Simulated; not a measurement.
# AgNd, a composed functional: a self-consistent calculation at fixed positions

Program: an electronic-structure code (development build), plane waves with its own PAW datasets. The cell matches entry 1509480 of the Crystallography Open Database, at 0.989 times its volume per atom.

## Input

Lengths are in Å, energies in eV and positions fractional. Keys for the starting density, mixing and convergence are left out.

```yaml
crystal:
  lattice:
    - [3.69754766, 0.0, 0.0]
    - [0.0, 3.69754766, 0.0]
    - [0.0, 0.0, 3.69754766]
  atoms:
    - { symbol: Ag, position: [0.0, 0.0, 0.0] }
    - { symbol: Nd, position: [0.5, 0.5, 0.5] }
kpoints:
  mp_grid: { grid: [5, 5, 5], shift: [0.0, 0.0, 0.0] }
magnetization:
  spin_polarized: false
scf:
  occupations: { method: fermi_dirac, width: 0.038 }
  lower_state_search: "off"
hamiltonian:
  pseudopotentials: { kind: paw }
  xc: { exchange: { slater: 0.64, rpw86: 0.36 }, correlation: pbe }
basis:
  ecutwfc: 420
```

## Result

- Free energy: -14675.7495 eV per cell, -7337.8747 eV per atom (its zero depends on the PAW datasets)
- Energy extrapolated to zero smearing: -14675.6684 eV per cell
- Valence electrons: 33
- k-points at the start of the run: 10
- Spin: not polarised

Electrons near each atom are the smooth valence density's integral over a sphere (radii in Å: Ag 1.40, Nd 1.40). The spheres may overlap, only waves up to 11 Å⁻¹ are summed, and the values aren't ionic charges.

| Atom | Electrons |
|---|---|
| Ag 1 | 18.09 |
| Nd 2 | 11.48 |

Long-wave Fourier components of the smooth valence density, as its integral over the cell times exp(-iG·r), in electrons:

| h k l | d, Å | Re | Im |
|---|---|---|---|
| 0 0 1 | 3.697 | 6.23 | 0.00 |
| 0 1 0 | 3.697 | 6.23 | 0.00 |
| 1 0 0 | 3.697 | 6.23 | 0.00 |
| 0 1 1 | 2.615 | 16.6 | 0.00 |
| 0 1 -1 | 2.615 | 16.6 | 0.00 |
| 1 0 1 | 2.615 | 16.6 | 0.00 |
| 1 0 -1 | 2.615 | 16.6 | 0.00 |
| 1 1 0 | 2.615 | 16.6 | 0.00 |
| 1 -1 0 | 2.615 | 16.6 | 0.00 |
| 1 1 1 | 2.135 | 5.18 | 0.00 |
| 1 1 -1 | 2.135 | 5.18 | 0.00 |
| 1 -1 1 | 2.135 | 5.18 | 0.00 |
| 1 -1 -1 | 2.135 | 5.18 | 0.00 |
| 0 0 2 | 1.849 | 9.91 | 0.00 |

This state isn't known to be the ground state.
